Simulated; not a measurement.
# DyO6ReBa2, r2SCAN: a self-consistent calculation at fixed positions

Program: an electronic-structure code (development build), plane waves with its own PAW datasets. The cell is strained, with displaced atoms. It was generated, and needn't be a real material.

## Input

Lengths are in Å, energies in eV and positions fractional. Keys for the starting density, mixing and convergence are left out.

```yaml
crystal:
  lattice:
    - [-0.091413, 4.209226, 4.270585]
    - [4.164934, 0.175406, 4.003767]
    - [4.368088, 4.145562, -0.027748]
  atoms:
    - { symbol: Dy, position: [0.491336, 0.525764, 0.508267] }
    - { symbol: O, position: [0.758131, 0.248126, 0.225106] }
    - { symbol: O, position: [0.246935, 0.756389, 0.254773] }
    - { symbol: O, position: [0.251917, 0.736181, 0.754196] }
    - { symbol: O, position: [0.761943, 0.254376, 0.738632] }
    - { symbol: O, position: [0.24691, 0.250593, 0.755004] }
    - { symbol: O, position: [0.737546, 0.775592, 0.246532] }
    - { symbol: Re, position: [0.985791, 0.008312, 0.001367] }
    - { symbol: Ba, position: [0.249565, 0.251914, 0.256427] }
    - { symbol: Ba, position: [0.751214, 0.744512, 0.741441] }
kpoints:
  mp_grid: { grid: [4, 4, 4], shift: [0.0, 0.5, 0.0] }
magnetization:
  spin_polarized: false
scf:
  occupations: { method: fermi_dirac }
  lower_state_search: standard
hamiltonian:
  pseudopotentials: { kind: paw }
  xc: r2scan
basis:
  ecutwfc: 500
```

## Result

- Free energy: -36845.3164 eV per cell, -3684.5316 eV per atom (its zero depends on the PAW datasets)
- Energy extrapolated to zero smearing: -36845.1566 eV per cell
- Valence electrons: 91
- k-points at the start of the run: 32
- Spin: not polarised

Electrons near each atom are the smooth valence density's integral over a sphere (radii in Å: Dy 1.40, O 0.95, Re 1.40, Ba 1.40). The spheres may overlap, only waves up to 11 Å⁻¹ are summed, and the values aren't ionic charges.

| Atom | Electrons |
|---|---|
| Dy 1 | 18.64 |
| O 2 | 5.68 |
| O 3 | 5.73 |
| O 4 | 5.74 |
| O 5 | 5.77 |
| O 6 | 5.69 |
| O 7 | 5.76 |
| Re 8 | 13.77 |
| Ba 9 | 7.37 |
| Ba 10 | 7.37 |

Long-wave Fourier components of the smooth valence density, as its integral over the cell times exp(-iG·r), in electrons:

| h k l | d, Å | Re | Im |
|---|---|---|---|
| 1 0 0 | 4.988 | -4.35 | 0.03 |
| 0 0 1 | 4.878 | -4.64 | 0.80 |
| 1 1 1 | 4.852 | -3.27 | 2.88 |
| 0 1 0 | 4.579 | -4.40 | 1.90 |
| 0 1 1 | 4.303 | 25.2 | -6.42 |
| 1 1 0 | 4.138 | 25.2 | -1.46 |
| 1 0 1 | 4.083 | 25.2 | 1.71 |
| 1 0 -1 | 3.094 | 19.1 | 2.06 |
| 1 1 2 | 3.007 | 18.3 | -3.89 |
| 2 1 1 | 2.997 | 18.3 | 0.71 |
| 1 -1 0 | 2.919 | 17.2 | 5.51 |
| 1 2 1 | 2.882 | 16.9 | -4.66 |
| 0 1 -1 | 2.824 | 16.8 | -0.62 |
| 0 1 2 | 2.632 | -5.69 | 2.28 |

This state isn't known to be the ground state.
